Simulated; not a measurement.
# SbO2K2, HSE06 with spin-orbit coupling: a self-consistent calculation at fixed positions

Program: an electronic-structure code (development build), plane waves with its own PAW datasets. The cell is a known structure type with other elements put in, at an estimated volume. It was generated, and needn't be a real material.

## Input

Lengths are in Å, energies in eV and positions fractional. Keys for the starting density, mixing and convergence are left out.

```yaml
crystal:
  lattice:
    - [0.0, 3.96329, 0.0]
    - [3.96329, 0.0, 0.0]
    - [1.981645, 1.981645, -7.06416]
  atoms:
    - { symbol: Sb, position: [0.0, 0.0, 0.0] }
    - { symbol: O, position: [0.1399, 0.1399, 0.7202] }
    - { symbol: O, position: [0.8601, 0.8601, 0.2798] }
    - { symbol: K, position: [0.3302, 0.3302, 0.3396] }
    - { symbol: K, position: [0.6698, 0.6698, 0.6604] }
kpoints:
  mp_grid: { grid: [3, 3, 2], shift: [0, 0, 0] }
magnetization:
  noncollinear: true
  spin_orbit: true
scf:
  occupations: { method: fermi_dirac }
hamiltonian:
  pseudopotentials: { kind: paw_fr }
  xc: hse06
basis:
  ecutwfc: 420
```

## Result

The hybrid ran on the mesh above. Its free energy and density were then corrected to a 5×5×3 mesh, by adding the change that a PBE run showed between the two meshes.

- Free energy: -10697.8222 eV per cell, -2139.5644 eV per atom (its zero depends on the PAW datasets)
- Valence electrons: 45
- k-points at the start of the run: 8
- Spin: spinor wavefunctions, with every site's spin moment under 0.01 μB

Electrons near each atom are the smooth valence density's integral over a sphere (radii in Å: Sb 1.40, O 0.95, K 1.40). The spheres may overlap, only waves up to 11 Å⁻¹ are summed, and the values aren't ionic charges.

| Atom | Electrons |
|---|---|
| Sb 1 | 13.19 |
| O 2 | 5.64 |
| O 3 | 5.64 |
| K 4 | 7.87 |
| K 5 | 7.87 |

Long-wave Fourier components of the smooth valence density, as its integral over the cell times exp(-iG·r), in electrons:

| h k l | d, Å | Re | Im |
|---|---|---|---|
| 0 0 1 | 7.064 | 2.73 | 0.00 |
| 0 1 0 | 3.816 | 11.1 | 0.00 |
| 0 1 1 | 3.816 | 11.1 | 0.00 |
| 1 0 0 | 3.816 | 11.1 | 0.00 |
| 1 0 1 | 3.816 | 11.1 | 0.00 |
| 0 0 2 | 3.532 | -4.47 | 0.00 |
| 0 1 2 | 3.032 | 11.0 | 0.00 |
| 0 1 -1 | 3.032 | 11.0 | 0.00 |
| 1 0 2 | 3.032 | 11.0 | 0.00 |
| 1 0 -1 | 3.032 | 11.0 | 0.00 |
| 1 1 1 | 2.803 | 26.4 | 0.00 |
| 1 -1 0 | 2.803 | 26.4 | 0.00 |
| 1 1 0 | 2.605 | 1.49 | 0.00 |
| 1 1 2 | 2.605 | 1.49 | 0.00 |

This state isn't known to be the ground state.
